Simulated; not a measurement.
# N3Ca3B, Hartree-Fock: a self-consistent calculation at fixed positions

Program: an electronic-structure code (development build), plane waves with its own PAW datasets. The cell is strained, with displaced atoms. It was generated, and needn't be a real material.

## Input

Lengths are in Å, energies in eV and positions fractional. Keys for the starting density, mixing and convergence are left out.

```yaml
crystal:
  lattice:
    - [3.739855, -0.076004, 0.065485]
    - [-0.076004, 3.729451, 0.012956]
    - [0.151537, 0.029982, 8.100549]
  atoms:
    - { symbol: "N", position: [0.977724, 0.981734, 0.334953] }
    - { symbol: "N", position: [0.015337, 0.979617, 0.652442] }
    - { symbol: Ca, position: [0.476591, 0.522216, 0.278706] }
    - { symbol: Ca, position: [0.474599, 0.516139, 0.710546] }
    - { symbol: "N", position: [0.531011, 0.5414, 0.992056] }
    - { symbol: Ca, position: [0.016278, 0.005769, 0.994555] }
    - { symbol: B, position: [0.017342, 0.025902, 0.486772] }
kpoints:
  mp_grid: { grid: [3, 3, 2], shift: [0, 0, 0] }
magnetization:
  spin_polarized: false
scf:
  occupations: { method: fermi_dirac, width: 0.091 }
hamiltonian:
  pseudopotentials: { kind: paw }
  xc: hf
basis:
  ecutwfc: 420
```

## Result

The hybrid ran on the mesh above. Its free energy and density were then corrected to a 5×5×3 mesh, by adding the change that a PBE run showed between the two meshes.

- Free energy: -6688.1830 eV per cell, -955.4547 eV per atom (its zero depends on the PAW datasets)
- Valence electrons: 48
- k-points at the start of the run: 10
- Spin: not polarised

Electrons near each atom are the smooth valence density's integral over a sphere (radii in Å: N 1.02, Ca 1.40, B 1.15). The spheres may overlap, only waves up to 11 Å⁻¹ are summed, and the values aren't ionic charges.

| Atom | Electrons |
|---|---|
| N 1 | 5.29 |
| N 2 | 5.15 |
| Ca 3 | 8.42 |
| Ca 4 | 8.44 |
| N 5 | 4.84 |
| Ca 6 | 8.37 |
| B 7 | 4.73 |

Long-wave Fourier components of the smooth valence density, as the integral over the cell of the density times exp(-iG·r), in electrons:

| h k l | d, Å | Re | Im |
|---|---|---|---|
| 0 0 1 | 8.097 | 2.44 | 0.05 |
| 0 0 2 | 4.048 | -2.95 | 0.03 |
| 1 0 0 | 3.736 | -0.68 | -1.82 |
| 0 1 0 | 3.727 | -0.64 | 3.23 |
| 1 0 1 | 3.440 | -0.31 | 0.49 |
| 0 1 1 | 3.396 | -0.86 | -0.04 |
| 0 1 -1 | 3.375 | -1.15 | 0.43 |
| 1 0 -1 | 3.346 | -1.91 | 0.84 |
| 1 0 2 | 2.797 | 8.85 | 1.98 |
| 0 1 2 | 2.753 | 9.74 | -0.26 |
| 0 1 -2 | 2.731 | 9.66 | -1.60 |
| 0 0 3 | 2.699 | 20.3 | 2.17 |
| 1 0 -2 | 2.697 | 10.3 | 0.67 |
| 1 -1 0 | 2.694 | 25.6 | 2.05 |

This state isn't known to be the ground state.
